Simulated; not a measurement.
# Bi2Li2F8, a composed functional: a self-consistent calculation at fixed positions

Program: an electronic-structure code (development build), plane waves with its own PAW datasets. The cell matches entry 1540929 of the Crystallography Open Database, at 0.963 times its volume per atom.

## Input

Lengths are in Å, energies in eV and positions fractional. Keys for the starting density, mixing and convergence are left out.

```yaml
crystal:
  lattice:
    - [-2.61715086, 2.61715086, 5.588291]
    - [2.61715086, -2.61715086, 5.588291]
    - [2.61715086, 2.61715086, -5.588291]
  atoms:
    - { symbol: Bi, position: [0.0, 0.0, 0.0] }
    - { symbol: Bi, position: [0.75, 0.25, 0.5] }
    - { symbol: Li, position: [0.5, 0.5, 0.0] }
    - { symbol: Li, position: [0.25, 0.75, 0.5] }
    - { symbol: F, position: [0.323, 0.397, 0.378] }
    - { symbol: F, position: [0.147, 0.269, 0.574] }
    - { symbol: F, position: [0.019, 0.945, 0.622] }
    - { symbol: F, position: [0.695, 0.573, 0.426] }
    - { symbol: F, position: [0.427, 0.853, 0.122] }
    - { symbol: F, position: [0.603, 0.981, 0.926] }
    - { symbol: F, position: [0.731, 0.305, 0.878] }
    - { symbol: F, position: [0.055, 0.677, 0.074] }
kpoints:
  mp_grid: { grid: [4, 4, 5], shift: [0.0, 0.0, 0.0] }
magnetization:
  spin_polarized: false
scf:
  occupations: { method: fermi_dirac }
  lower_state_search: "off"
hamiltonian:
  pseudopotentials: { kind: paw }
  xc: { exchange: { slater: 0.81, pbe: 0.19 }, correlation: pbe }
basis:
  ecutwfc: 420
```

## Result

- Free energy: -30851.6660 eV per cell, -2570.9722 eV per atom (its zero depends on the PAW datasets)
- Energy extrapolated to zero smearing: -30851.6660 eV per cell
- Valence electrons: 92
- k-points at the start of the run: 42
- Spin: not polarised

Electrons near each atom are the smooth valence density's integral over a sphere (radii in Å: Bi 1.40, Li 1.40, F 0.96). The spheres may overlap, only waves up to 11 Å⁻¹ are summed, and the values aren't ionic charges.

| Atom | Electrons |
|---|---|
| Bi 1 | 12.53 |
| Bi 2 | 12.53 |
| Li 3 | 4.05 |
| Li 4 | 4.05 |
| F 5 | 6.67 |
| F 6 | 6.67 |
| F 7 | 6.67 |
| F 8 | 6.67 |
| F 9 | 6.67 |
| F 10 | 6.67 |
| F 11 | 6.67 |
| F 12 | 6.67 |

Long-wave Fourier components of the smooth valence density, as its integral over the cell times exp(-iG·r), in electrons:

| h k l | d, Å | Re | Im |
|---|---|---|---|
| 0 1 0 | 4.740 | 8.27 | -8.27 |
| 0 1 -1 | 4.740 | 8.27 | 8.27 |
| 1 0 0 | 4.740 | 8.27 | 8.27 |
| 1 0 -1 | 4.740 | 8.27 | -8.27 |
| 0 2 -1 | 3.086 | 17.7 | 0.00 |
| 1 1 0 | 3.086 | 17.7 | 0.00 |
| 1 1 -2 | 3.086 | 17.7 | 0.00 |
| 2 0 -1 | 3.086 | 17.7 | 0.00 |
| 1 2 -2 | 3.035 | -2.37 | 2.37 |
| 1 2 -1 | 3.035 | -2.37 | -2.37 |
| 2 1 -2 | 3.035 | -2.37 | -2.37 |
| 2 1 -1 | 3.035 | -2.37 | 2.37 |
| 2 2 -2 | 2.794 | 1.13 | 0.00 |
| 1 -1 1 | 2.617 | -8.98 | 0.00 |

This state isn't known to be the ground state.
